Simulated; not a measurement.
# K4InAs2, PBE: a self-consistent calculation at fixed positions

Program: an electronic-structure code (development build), plane waves with its own PAW datasets. The cell is a known structure type with other elements put in, then strained and with its atoms displaced. It was generated, and needn't be a real material.

## Input

Lengths are in Å, energies in eV and positions fractional. Keys for the starting density, mixing and convergence are left out.

```yaml
crystal:
  lattice:
    - [5.958778, -0.000827, 0.014142]
    - [-2.980105, 5.033993, 0.042045]
    - [-2.957084, 1.768684, 9.517299]
  atoms:
    - { symbol: K, position: [0.206636, 0.778787, 0.627625] }
    - { symbol: K, position: [0.798987, 0.223005, 0.37391] }
    - { symbol: K, position: [0.399937, 0.632742, 0.179584] }
    - { symbol: K, position: [0.631476, 0.39438, 0.828489] }
    - { symbol: In, position: [0.00405, 0.994687, 0.003106] }
    - { symbol: As, position: [0.098793, 0.903985, 0.271044] }
    - { symbol: As, position: [0.914055, 0.082523, 0.738982] }
kpoints:
  mp_grid: { grid: [4, 4, 2], shift: [0.0, 0.5, 0.0] }
magnetization:
  spin_polarized: false
scf:
  occupations: { method: fermi_dirac }
  lower_state_search: "off"
hamiltonian:
  pseudopotentials: { kind: paw }
  xc: pbe
basis:
  ecutwfc: 420
```

## Result

- Free energy: -21463.5903 eV per cell, -3066.2272 eV per atom (its zero depends on the PAW datasets)
- Energy extrapolated to zero smearing: -21463.5245 eV per cell
- Valence electrons: 79
- k-points at the start of the run: 16
- Spin: not polarised

Electrons near each atom are the smooth valence density's integral over a sphere (radii in Å: K 1.40, In 1.40, As 1.40). The spheres may overlap, only waves up to 11 Å⁻¹ are summed, and the values aren't ionic charges.

| Atom | Electrons |
|---|---|
| K 1 | 7.82 |
| K 2 | 7.82 |
| K 3 | 7.83 |
| K 4 | 7.83 |
| In 5 | 11.50 |
| As 6 | 13.95 |
| As 7 | 13.96 |

Long-wave Fourier components of the smooth valence density, as its integral over the cell times exp(-iG·r), in electrons:

| h k l | d, Å | Re | Im |
|---|---|---|---|
| 0 0 1 | 9.507 | 5.17 | -0.28 |
| 1 0 0 | 5.058 | 25.8 | -0.19 |
| 1 -1 -1 | 5.053 | 25.3 | -1.73 |
| 0 1 0 | 4.940 | 24.5 | 2.12 |
| 1 -1 0 | 4.817 | 9.92 | -1.35 |
| 1 0 -1 | 4.803 | 13.4 | -0.26 |
| 0 1 1 | 4.775 | 14.0 | -0.03 |
| 0 0 2 | 4.753 | -23.4 | 1.61 |
| 1 0 1 | 4.190 | -11.3 | 2.00 |
| 1 -1 -2 | 4.175 | -9.73 | -0.32 |
| 0 1 -1 | 4.075 | -9.79 | 0.10 |
| 0 1 2 | 3.810 | 10.8 | -1.38 |
| 1 -1 1 | 3.803 | 9.72 | 1.17 |
| 1 0 -2 | 3.787 | 10.6 | -1.02 |

This state isn't known to be the ground state.
